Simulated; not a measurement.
# Cs2Gd2CdZnSe6, r2SCAN: a self-consistent calculation at fixed positions

Program: an electronic-structure code (development build), plane waves with its own PAW datasets. The cell is a crystal's, with a point defect. It was generated, and needn't be a real material.

## Input

Lengths are in Å, energies in eV and positions fractional. Keys for the starting density, mixing and convergence are left out.

```yaml
crystal:
  lattice:
    - [4.288105, -0.002262, 0.000538]
    - [2.148331, -8.11956, 0.013624]
    - [-0.001421, 0.018652, -11.265908]
  atoms:
    - { symbol: Cs, position: [0.741183, 0.528717, 0.756758] }
    - { symbol: Cs, position: [0.264747, 0.491412, 0.255783] }
    - { symbol: Gd, position: [0.978435, 0.00078, 0.99939] }
    - { symbol: Gd, position: [0.012304, 0.008251, 0.502189] }
    - { symbol: Cd, position: [0.452986, 0.076985, 0.748783] }
    - { symbol: Zn, position: [0.499991, 0.920854, 0.248933] }
    - { symbol: Se, position: [0.377945, 0.235292, 0.943584] }
    - { symbol: Se, position: [0.624054, 0.755747, 0.448021] }
    - { symbol: Se, position: [0.616929, 0.773323, 0.070505] }
    - { symbol: Se, position: [0.401003, 0.231091, 0.548269] }
    - { symbol: Se, position: [0.979681, 0.910829, 0.752032] }
    - { symbol: Se, position: [0.931438, 0.114954, 0.247675] }
kpoints:
  mp_grid: { grid: [4, 3, 2], shift: [0.5, 0.0, 0.0] }
magnetization:
  spin_polarized: false
scf:
  occupations: { method: fermi_dirac }
  lower_state_search: standard
hamiltonian:
  pseudopotentials: { kind: paw }
  xc: r2scan
basis:
  ecutwfc: 500
```

## Result

- Free energy: -74528.6210 eV per cell, -6210.7184 eV per atom (its zero depends on the PAW datasets)
- Energy extrapolated to zero smearing: -74528.4576 eV per cell
- Valence electrons: 182
- k-points at the start of the run: 12
- Spin: not polarised

Electrons near each atom are the smooth valence density's integral over a sphere (radii in Å: Cs 1.40, Gd 1.40, Cd 1.40, Zn 1.40, Se 1.40). The spheres may overlap, only waves up to 11 Å⁻¹ are summed, and the values aren't ionic charges.

| Atom | Electrons |
|---|---|
| Cs 1 | 6.66 |
| Cs 2 | 6.69 |
| Gd 3 | 15.71 |
| Gd 4 | 15.71 |
| Cd 5 | 18.97 |
| Zn 6 | 11.20 |
| Se 7 | 15.10 |
| Se 8 | 15.02 |
| Se 9 | 15.13 |
| Se 10 | 15.12 |
| Se 11 | 15.30 |
| Se 12 | 15.08 |

Long-wave Fourier components of the smooth valence density, as its integral over the cell times exp(-iG·r), in electrons:

| h k l | d, Å | Re | Im |
|---|---|---|---|
| 0 0 1 | 11.266 | -0.54 | 6.35 |
| 0 1 0 | 8.118 | 74.3 | -5.30 |
| 0 1 -1 | 6.597 | -13.7 | -7.92 |
| 0 1 1 | 6.576 | 16.3 | 8.40 |
| 0 0 2 | 5.633 | 3.68 | -0.99 |
| 0 1 -2 | 4.635 | -5.72 | 3.94 |
| 0 1 2 | 4.621 | -0.34 | -1.65 |
| 1 1 0 | 4.147 | -14.4 | 3.85 |
| 1 0 0 | 4.145 | -13.9 | 4.45 |
| 0 2 0 | 4.059 | 5.77 | -9.47 |
| 1 1 -1 | 3.893 | 21.4 | 11.2 |
| 1 0 1 | 3.891 | 12.5 | -2.02 |
| 1 1 1 | 3.890 | -22.6 | -5.81 |
| 1 0 -1 | 3.889 | -9.28 | 4.46 |

This state isn't known to be the ground state.
